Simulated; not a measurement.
# Li2Cl8Gd2, r2SCAN: a self-consistent calculation at fixed positions

Program: an electronic-structure code (development build), plane waves with its own PAW datasets. The cell matches entry 1535276 of the Crystallography Open Database, at 1.031 times its volume per atom.

## Input

Lengths are in Å, energies in eV and positions fractional. Keys for the starting density, mixing and convergence are left out.

```yaml
crystal:
  lattice:
    - [0.0, 6.528237, 0.0]
    - [6.528237, 0.0, 0.0]
    - [3.264119, 3.264119, -6.647933]
  atoms:
    - { symbol: Li, position: [0.375, 0.125, 0.75] }
    - { symbol: Li, position: [0.625, 0.875, 0.25] }
    - { symbol: Cl, position: [0.8758, 0.6733, 0.0894] }
    - { symbol: Cl, position: [0.1733, 0.0348, 0.5894] }
    - { symbol: Cl, position: [0.5348, 0.2373, 0.0894] }
    - { symbol: Cl, position: [0.7373, 0.3758, 0.5894] }
    - { symbol: Cl, position: [0.1242, 0.3267, 0.9106] }
    - { symbol: Cl, position: [0.8267, 0.9652, 0.4106] }
    - { symbol: Cl, position: [0.4652, 0.7627, 0.9106] }
    - { symbol: Cl, position: [0.2627, 0.6242, 0.4106] }
    - { symbol: Gd, position: [0.875, 0.625, 0.75] }
    - { symbol: Gd, position: [0.125, 0.375, 0.25] }
kpoints:
  mp_grid: { grid: [3, 3, 3], shift: [0.0, 0.0, 0.0] }
magnetization:
  spin_polarized: false
scf:
  occupations: { method: fermi_dirac }
  lower_state_search: standard
hamiltonian:
  pseudopotentials: { kind: paw }
  xc: r2scan
basis:
  ecutwfc: 500
```

## Result

- Free energy: -27782.3878 eV per cell, -2315.1990 eV per atom (its zero depends on the PAW datasets)
- Energy extrapolated to zero smearing: -27782.1970 eV per cell
- Valence electrons: 98
- k-points at the start of the run: 14 (the crystal's symmetry wasn't imposed)
- Spin: not polarised

Electrons near each atom are the smooth valence density's integral over a sphere (radii in Å: Li 1.40, Cl 1.28, Gd 1.40). The spheres may overlap, only waves up to 11 Å⁻¹ are summed, and the values aren't ionic charges.

| Atom | Electrons |
|---|---|
| Li 1 | 2.74 |
| Li 2 | 2.74 |
| Cl 3 | 6.26 |
| Cl 4 | 6.26 |
| Cl 5 | 6.26 |
| Cl 6 | 6.26 |
| Cl 7 | 6.26 |
| Cl 8 | 6.26 |
| Cl 9 | 6.26 |
| Cl 10 | 6.26 |
| Gd 11 | 15.56 |
| Gd 12 | 15.56 |

Long-wave Fourier components of the smooth valence density, as the integral over the cell of the density times exp(-iG·r), in electrons:

| h k l | d, Å | Re | Im |
|---|---|---|---|
| 0 1 1 | 5.860 | -19.0 | 0.00 |
| 1 0 1 | 5.860 | -19.0 | 0.00 |
| 0 1 0 | 5.860 | -19.0 | 0.00 |
| 1 0 0 | 5.860 | 19.0 | 0.00 |
| 1 1 2 | 3.792 | 26.6 | 0.00 |
| 1 -1 1 | 3.792 | 26.6 | 0.00 |
| 1 -1 -1 | 3.792 | -26.6 | 0.00 |
| 1 1 0 | 3.792 | -26.6 | 0.00 |
| 0 1 2 | 3.667 | 5.36 | 0.00 |
| 1 0 2 | 3.667 | -5.39 | 0.00 |
| 0 1 -1 | 3.667 | 5.35 | 0.00 |
| 1 0 -1 | 3.667 | 5.38 | 0.00 |
| 0 0 2 | 3.324 | -12.4 | 0.00 |
| 0 2 1 | 3.264 | 2.95 | 0.00 |

This state isn't known to be the ground state. Spin polarisation was switched off, and a magnetic state may lie much lower.
